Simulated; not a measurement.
# AlPF4, PBE: a self-consistent calculation at fixed positions

Program: an electronic-structure code (development build), plane waves with its own PAW datasets. The cell is a known structure type with other elements put in, then strained and with its atoms displaced. It was generated, and needn't be a real material.

## Input

Lengths are in Å, energies in eV and positions fractional. Keys for the starting density, mixing and convergence are left out.

```yaml
crystal:
  lattice:
    - [-2.619199, 2.576273, 3.378161]
    - [2.803308, -2.568633, 3.507839]
    - [2.463169, 2.412603, -3.372546]
  atoms:
    - { symbol: Al, position: [0.982075, 0.019611, 0.989033] }
    - { symbol: P, position: [0.251565, 0.788487, 0.489986] }
    - { symbol: F, position: [0.379577, 0.326042, 0.463342] }
    - { symbol: F, position: [0.593635, 0.124216, 0.9658] }
    - { symbol: F, position: [0.874434, 0.876792, 0.480836] }
    - { symbol: F, position: [0.120563, 0.63125, 0.024127] }
kpoints:
  mp_grid: { grid: [5, 4, 5], shift: [0.0, 0.0, 0.0] }
magnetization:
  spin_polarized: false
scf:
  occupations: { method: fermi_dirac }
  lower_state_search: "off"
hamiltonian:
  pseudopotentials: { kind: paw }
  xc: pbe
total_charge: -1
basis:
  ecutwfc: 420
```

## Result

- Free energy: -4519.1557 eV per cell, -753.1926 eV per atom (its zero depends on the PAW datasets)
- Energy extrapolated to zero smearing: -4519.1116 eV per cell
- Valence electrons: 37
- k-points at the start of the run: 51
- Spin: not polarised

Electrons near each atom are the smooth valence density's integral over a sphere (radii in Å: Al 1.40, P 1.39, F 0.96). The spheres may overlap, only waves up to 11 Å⁻¹ are summed, and the values aren't ionic charges.

| Atom | Electrons |
|---|---|
| Al 1 | 2.43 |
| P 2 | 5.37 |
| F 3 | 6.71 |
| F 4 | 6.77 |
| F 5 | 6.73 |
| F 6 | 6.78 |

Long-wave Fourier components of the smooth valence density, as its integral over the cell times exp(-iG·r), in electrons:

| h k l | d, Å | Re | Im |
|---|---|---|---|
| 0 1 0 | 4.285 | 3.55 | 1.67 |
| 1 0 -1 | 4.073 | 2.58 | 3.09 |
| 1 0 0 | 4.044 | 0.08 | -3.28 |
| 0 1 -1 | 4.026 | -2.01 | -3.03 |
| 1 -1 0 | 3.730 | -1.67 | -3.75 |
| 0 0 1 | 3.510 | -1.84 | -1.75 |
| 1 1 -1 | 3.439 | -2.42 | 0.61 |
| 1 -1 -1 | 2.627 | -17.6 | 2.50 |
| 0 2 -1 | 2.572 | 1.57 | -19.7 |
| 1 1 0 | 2.505 | -1.11 | 19.0 |
| 1 -1 1 | 2.491 | -17.9 | -1.36 |
| 2 0 -1 | 2.487 | 1.13 | -19.0 |
| 1 1 -2 | 2.411 | 2.67 | 18.1 |
| 1 -2 0 | 2.285 | 2.82 | 1.82 |

This state isn't known to be the ground state.
